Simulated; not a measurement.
# Ca2Cu2O4, LDA with spin-orbit coupling: a self-consistent calculation at fixed positions

Program: an electronic-structure code (development build), plane waves with its own PAW datasets. The cell matches entry 1525980 of the Crystallography Open Database, at 0.983 times its volume per atom.

## Input

Lengths are in Å, energies in eV and positions fractional. Keys for the starting density, mixing and convergence are left out.

```yaml
crystal:
  lattice:
    - [3.87423221, 3.87423221, 0.0]
    - [0.0, 3.87423221, 3.19224009]
    - [3.87423221, 0.0, 3.19224009]
  atoms:
    - { symbol: Ca, position: [0.25, 0.25, 0.25] }
    - { symbol: Ca, position: [0.75, 0.75, 0.75] }
    - { symbol: Cu, position: [0.0, 0.0, 0.0], spin: 1, spin_axis: [0.77176, 0.0, 0.63591] }
    - { symbol: Cu, position: [0.5, 0.5, 0.5], spin: -1, spin_axis: [0.77176, 0.0, 0.63591] }
    - { symbol: O, position: [0.25, 0.25, 0.75] }
    - { symbol: O, position: [0.75, 0.75, 0.25] }
    - { symbol: O, position: [0.25, 0.75, 0.25] }
    - { symbol: O, position: [0.75, 0.25, 0.75] }
kpoints:
  mp_grid: { grid: [4, 4, 4], shift: [0.0, 0.0, 0.0] }
magnetization:
  noncollinear: true
  spin_orbit: true
scf:
  occupations: { method: gaussian, width: 0.1949 }
hamiltonian:
  pseudopotentials: { kind: paw_fr }
  xc: lda
basis:
  ecutwfc: 420
```

## Result

- Free energy: -18883.3393 eV per cell, -2360.4174 eV per atom (its zero depends on the PAW datasets)
- Energy extrapolated to zero smearing: -18883.3199 eV per cell
- Valence electrons: 82
- k-points at the start of the run: 24
- Spin: spinor wavefunctions, with every site's spin moment under 0.01 μB

Electrons near each atom are the smooth valence density's integral over a sphere (radii in Å: Ca 1.40, Cu 1.40, O 0.95). The spheres may overlap, only waves up to 11 Å⁻¹ are summed, and the values aren't ionic charges.

| Atom | Electrons |
|---|---|
| Ca 1 | 8.62 |
| Ca 2 | 8.62 |
| Cu 3 | 19.19 |
| Cu 4 | 19.19 |
| O 5 | 5.65 |
| O 6 | 5.65 |
| O 7 | 5.65 |
| O 8 | 5.65 |

Long-wave Fourier components of the smooth valence density, as its integral over the cell times exp(-iG·r), in electrons:

| h k l | d, Å | Re | Im |
|---|---|---|---|
| 1 0 1 | 3.874 | 18.1 | 0.00 |
| 1 1 0 | 3.874 | 18.1 | 0.00 |
| 0 1 1 | 3.192 | 36.4 | 0.00 |
| 0 1 -1 | 2.740 | 21.2 | 0.00 |
| 2 1 1 | 2.740 | 21.2 | 0.00 |
| 1 -1 0 | 2.464 | 35.4 | 0.00 |
| 1 0 -1 | 2.464 | 35.4 | 0.00 |
| 1 1 2 | 2.464 | 35.4 | 0.00 |
| 1 2 1 | 2.464 | 35.4 | 0.00 |
| 0 0 2 | 2.079 | 3.30 | 0.00 |
| 0 2 0 | 2.079 | 3.30 | 0.00 |
| 2 0 0 | 2.079 | 3.30 | 0.00 |
| 2 2 2 | 2.079 | 3.30 | 0.00 |
| 2 0 2 | 1.937 | 40.5 | 0.00 |

This state isn't known to be the ground state.
